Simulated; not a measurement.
# Fe2F4, revPBE +U with spin-orbit coupling: a self-consistent calculation at fixed positions

Program: an electronic-structure code (development build), plane waves with its own PAW datasets. The cell is a known structure type with other elements put in, at an estimated volume. It was generated, and needn't be a real material.

## Input

Lengths are in Å, energies in eV and positions fractional. Keys for the starting density, mixing and convergence are left out.

```yaml
crystal:
  lattice:
    - [4.696422, 0.0, 0.0]
    - [0.0, 4.696422, 0.0]
    - [0.0, 0.0, 3.114585]
  atoms:
    - { symbol: Fe, position: [0.0, 0.0, 0.0], spin: 4, spin_axis: [1.0, 0.0, 0.0] }
    - { symbol: Fe, position: [0.5, 0.5, 0.5], spin: 4, spin_axis: [1.0, 0.0, 0.0] }
    - { symbol: F, position: [0.30356, 0.30356, 0.0] }
    - { symbol: F, position: [0.19644, 0.80356, 0.5] }
    - { symbol: F, position: [0.69644, 0.69644, 0.0] }
    - { symbol: F, position: [0.80356, 0.19644, 0.5] }
kpoints:
  mp_grid: { grid: [4, 4, 6], shift: [0.5, 0.5, 0.5] }
magnetization:
  noncollinear: true
  spin_orbit: true
scf:
  occupations: { method: fermi_dirac }
hamiltonian:
  pseudopotentials: { kind: paw_fr }
  xc: revpbe
  hubbard:
    projectors: all-electron-ortho-atomic
    sites: [{ species: Fe, l: d, u_eff: 5.25 }]
basis:
  ecutwfc: 420
```

## Result

- Free energy: -12206.2880 eV per cell, -2034.3813 eV per atom (its zero depends on the PAW datasets)
- Energy extrapolated to zero smearing: -12206.2880 eV per cell
- Valence electrons: 60
- k-points at the start of the run: 12
- Spin: spinor wavefunctions
- Total spin moment of the cell: about (0.3, 0.0, 0.0) μB

Electrons near each atom are the smooth valence density's integral over a sphere (radii in Å: Fe 1.40, F 0.96). The spheres may overlap, only waves up to 11 Å⁻¹ are summed, and the values aren't ionic charges. The spin moments are the program's own, under a smooth weight round each atom that overlaps its neighbours', so an atom can show some of a neighbour's spin and they needn't add up to the total.

| Atom | Electrons | Spin moment (x, y, z), μB |
|---|---|---|
| Fe 1 | 15.60 | 0.11, 3.53, 0.00 |
| Fe 2 | 15.60 | 0.11, -3.53, 0.00 |
| F 3 | 6.79 | 0.01, -0.10, 0.00 |
| F 4 | 6.79 | 0.01, 0.10, 0.00 |
| F 5 | 6.79 | 0.01, -0.10, 0.00 |
| F 6 | 6.79 | 0.01, 0.10, 0.00 |

Eigenvalues of the Hubbard occupation matrices (spin and orbital together):

- Fe 1 3d: 0.02 0.03 0.07 0.09 0.99 0.99 1.00 1.00 1.00 1.00
- Fe 2 3d: 0.02 0.03 0.07 0.09 0.99 0.99 1.00 1.00 1.00 1.00

Long-wave Fourier components of the smooth valence density, as its integral over the cell times exp(-iG·r), in electrons:

| h k l | d, Å | Re | Im |
|---|---|---|---|
| 1 1 0 | 3.321 | 26.2 | 0.00 |
| 1 -1 0 | 3.321 | 26.2 | 0.00 |
| 0 1 1 | 2.596 | 14.1 | 0.00 |
| 0 1 -1 | 2.596 | 14.1 | 0.00 |
| 1 0 1 | 2.596 | 14.1 | 0.00 |
| 1 0 -1 | 2.596 | 14.1 | 0.00 |
| 0 2 0 | 2.348 | 4.88 | 0.00 |
| 2 0 0 | 2.348 | 4.87 | 0.00 |
| 1 1 1 | 2.272 | -16.1 | 0.00 |
| 1 1 -1 | 2.272 | -16.1 | 0.00 |
| 1 -1 1 | 2.272 | 16.1 | 0.00 |
| 1 -1 -1 | 2.272 | 16.1 | 0.00 |
| 1 2 0 | 2.100 | 10.2 | 0.00 |
| 1 -2 0 | 2.100 | -10.2 | 0.00 |

This state isn't known to be the ground state.
